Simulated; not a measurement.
# Bi2Sb2O8, PBE: a self-consistent calculation at fixed positions

Program: an electronic-structure code (development build), plane waves with its own PAW datasets. The cell is strained, with displaced atoms. It was generated, and needn't be a real material.

## Input

Lengths are in Å, energies in eV and positions fractional. Keys for the starting density, mixing and convergence are left out.

```yaml
crystal:
  lattice:
    - [-0.005906, 4.819583, -0.028295]
    - [5.350921, -0.0066, -0.032483]
    - [-1.525626, 2.445362, -5.687815]
  atoms:
    - { symbol: Bi, position: [0.77705, 0.74222, 0.493001] }
    - { symbol: Bi, position: [0.273623, 0.23896, 0.454823] }
    - { symbol: Sb, position: [0.97997, 0.03416, 0.960732] }
    - { symbol: Sb, position: [0.491707, 0.496213, 0.013253] }
    - { symbol: O, position: [0.999458, 0.970659, 0.695676] }
    - { symbol: O, position: [0.200424, 0.538293, 0.319471] }
    - { symbol: O, position: [0.980136, 0.057772, 0.335311] }
    - { symbol: O, position: [0.777674, 0.480614, 0.70683] }
    - { symbol: O, position: [0.302749, 0.189462, 0.878769] }
    - { symbol: O, position: [0.747058, 0.31777, 0.104116] }
    - { symbol: O, position: [0.654704, 0.828046, 0.113305] }
    - { symbol: O, position: [0.240903, 0.683221, 0.903496] }
kpoints:
  mp_grid: { grid: [4, 4, 3], shift: [0.0, 0.0, 0.0] }
magnetization:
  spin_polarized: false
scf:
  occupations: { method: fermi_dirac, width: 0.0155 }
  lower_state_search: "off"
hamiltonian:
  pseudopotentials: { kind: paw }
  xc: pbe
basis:
  ecutwfc: 420
```

## Result

- Free energy: -42290.3982 eV per cell, -3524.1999 eV per atom (its zero depends on the PAW datasets)
- Energy extrapolated to zero smearing: -42290.3982 eV per cell
- Valence electrons: 108
- k-points at the start of the run: 26
- Spin: not polarised

Electrons near each atom are the smooth valence density's integral over a sphere (radii in Å: Bi 1.40, Sb 1.40, O 0.95). The spheres may overlap, only waves up to 11 Å⁻¹ are summed, and the values aren't ionic charges.

| Atom | Electrons |
|---|---|
| Bi 1 | 12.88 |
| Bi 2 | 12.92 |
| Sb 3 | 15.79 |
| Sb 4 | 14.31 |
| O 5 | 6.11 |
| O 6 | 5.92 |
| O 7 | 5.75 |
| O 8 | 5.80 |
| O 9 | 5.95 |
| O 10 | 6.03 |
| O 11 | 5.78 |
| O 12 | 5.71 |

Long-wave Fourier components of the smooth valence density, as the integral over the cell of the density times exp(-iG·r), in electrons:

| h k l | d, Å | Re | Im |
|---|---|---|---|
| 0 0 1 | 5.683 | 9.50 | -1.01 |
| 0 1 0 | 5.176 | -0.13 | -3.26 |
| 1 0 1 | 4.456 | -8.57 | 5.08 |
| 0 1 -1 | 4.425 | 0.32 | -5.71 |
| 1 0 0 | 4.418 | 8.71 | 0.98 |
| 1 -1 1 | 3.555 | 8.51 | 8.16 |
| 1 1 0 | 3.538 | 9.54 | 0.91 |
| 0 1 1 | 3.420 | -3.03 | 0.82 |
| 1 1 1 | 3.223 | 35.4 | 1.79 |
| 1 -1 0 | 3.207 | 36.1 | 1.30 |
| 1 0 2 | 2.996 | 16.2 | 8.39 |
| 1 0 -1 | 2.961 | -8.61 | -3.68 |
| 1 -1 2 | 2.852 | 19.7 | 8.83 |
| 0 0 2 | 2.841 | 20.7 | 9.27 |

This state isn't known to be the ground state.
